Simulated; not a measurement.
# F12Rb4K2Cr2, r2SCAN: a self-consistent calculation at fixed positions

Program: an electronic-structure code (development build), plane waves with its own PAW datasets. The cell is disordered. It was generated, and needn't be a real material.

## Input

Lengths are in Å, energies in eV and positions fractional. Keys for the starting density, mixing and convergence are left out.

```yaml
crystal:
  lattice:
    - [7.279859, 0.397501, -0.210784]
    - [-1.446593, 6.381748, -0.50066]
    - [-1.783348, 0.065991, 7.586044]
  atoms:
    - { symbol: F, position: [0.410931, 0.142821, 0.233709] }
    - { symbol: F, position: [0.677248, 0.800379, 0.496504] }
    - { symbol: F, position: [0.683369, 0.174616, 0.431494] }
    - { symbol: F, position: [0.542153, 0.883711, 0.727447] }
    - { symbol: F, position: [0.332892, 0.154601, 0.99858] }
    - { symbol: F, position: [0.12102, 0.08065, 0.143991] }
    - { symbol: F, position: [0.590972, 0.359465, 0.509123] }
    - { symbol: F, position: [0.272494, 0.771902, 0.812936] }
    - { symbol: F, position: [0.314051, 0.229205, 0.38227] }
    - { symbol: F, position: [0.518912, 0.091018, 0.610249] }
    - { symbol: F, position: [0.736815, 0.029154, 0.606151] }
    - { symbol: F, position: [0.039459, 0.601969, 0.316824] }
    - { symbol: Rb, position: [0.00351, 0.993731, 0.434855] }
    - { symbol: Rb, position: [0.33334, 0.43193, 0.683938] }
    - { symbol: Rb, position: [0.574202, 0.890151, 0.076924] }
    - { symbol: Rb, position: [0.946708, 0.825016, 0.862182] }
    - { symbol: K, position: [0.237094, 0.465666, 0.128908] }
    - { symbol: K, position: [0.784468, 0.295966, 0.861492] }
    - { symbol: Cr, position: [0.749356, 0.547249, 0.347603] }
    - { symbol: Cr, position: [0.377382, 0.84376, 0.392519] }
kpoints:
  mp_grid: { grid: [3, 3, 3], shift: [0.5, 0.5, 0.5] }
magnetization:
  spin_polarized: false
scf:
  occupations: { method: gaussian, width: 0.0658 }
  lower_state_search: "off"
hamiltonian:
  pseudopotentials: { kind: paw }
  xc: r2scan
basis:
  ecutwfc: 500
```

## Result

- Free energy: -32655.8846 eV per cell, -1632.7942 eV per atom (its zero depends on the PAW datasets)
- Energy extrapolated to zero smearing: -32655.8701 eV per cell
- Valence electrons: 166
- k-points at the start of the run: 14
- Spin: not polarised

Electrons near each atom are the smooth valence density's integral over a sphere (radii in Å: F 0.96, Rb 1.40, K 1.40, Cr 1.40). The spheres may overlap, only waves up to 11 Å⁻¹ are summed, and the values aren't ionic charges.

| Atom | Electrons |
|---|---|
| F 1 | 6.64 |
| F 2 | 6.73 |
| F 3 | 6.70 |
| F 4 | 6.69 |
| F 5 | 6.66 |
| F 6 | 6.72 |
| F 7 | 6.72 |
| F 8 | 6.71 |
| F 9 | 6.71 |
| F 10 | 6.73 |
| F 11 | 6.81 |
| F 12 | 6.68 |
| Rb 13 | 7.53 |
| Rb 14 | 7.49 |
| Rb 15 | 7.53 |
| Rb 16 | 7.50 |
| K 17 | 7.90 |
| K 18 | 7.83 |
| Cr 19 | 12.79 |
| Cr 20 | 12.66 |

Long-wave Fourier components of the smooth valence density, as its integral over the cell times exp(-iG·r), in electrons:

| h k l | d, Å | Re | Im |
|---|---|---|---|
| 0 0 1 | 7.519 | -29.9 | -15.8 |
| 1 0 0 | 6.942 | -29.3 | -0.97 |
| 0 1 0 | 6.461 | 23.6 | -1.56 |
| 1 0 -1 | 5.935 | 28.6 | -16.4 |
| 1 -1 0 | 5.205 | -10.3 | -9.94 |
| 0 1 -1 | 5.054 | 2.22 | -9.47 |
| 0 1 1 | 4.760 | -7.27 | 6.05 |
| 1 -1 -1 | 4.610 | 23.4 | 12.9 |
| 1 0 1 | 4.542 | 6.19 | -26.7 |
| 1 1 0 | 4.365 | -16.0 | 5.55 |
| 1 1 -1 | 4.165 | 12.0 | -20.5 |
| 1 -1 1 | 4.011 | -12.5 | -5.53 |
| 0 0 2 | 3.760 | 3.12 | 19.4 |
| 1 0 -2 | 3.743 | 0.76 | 1.35 |

This state isn't known to be the ground state.
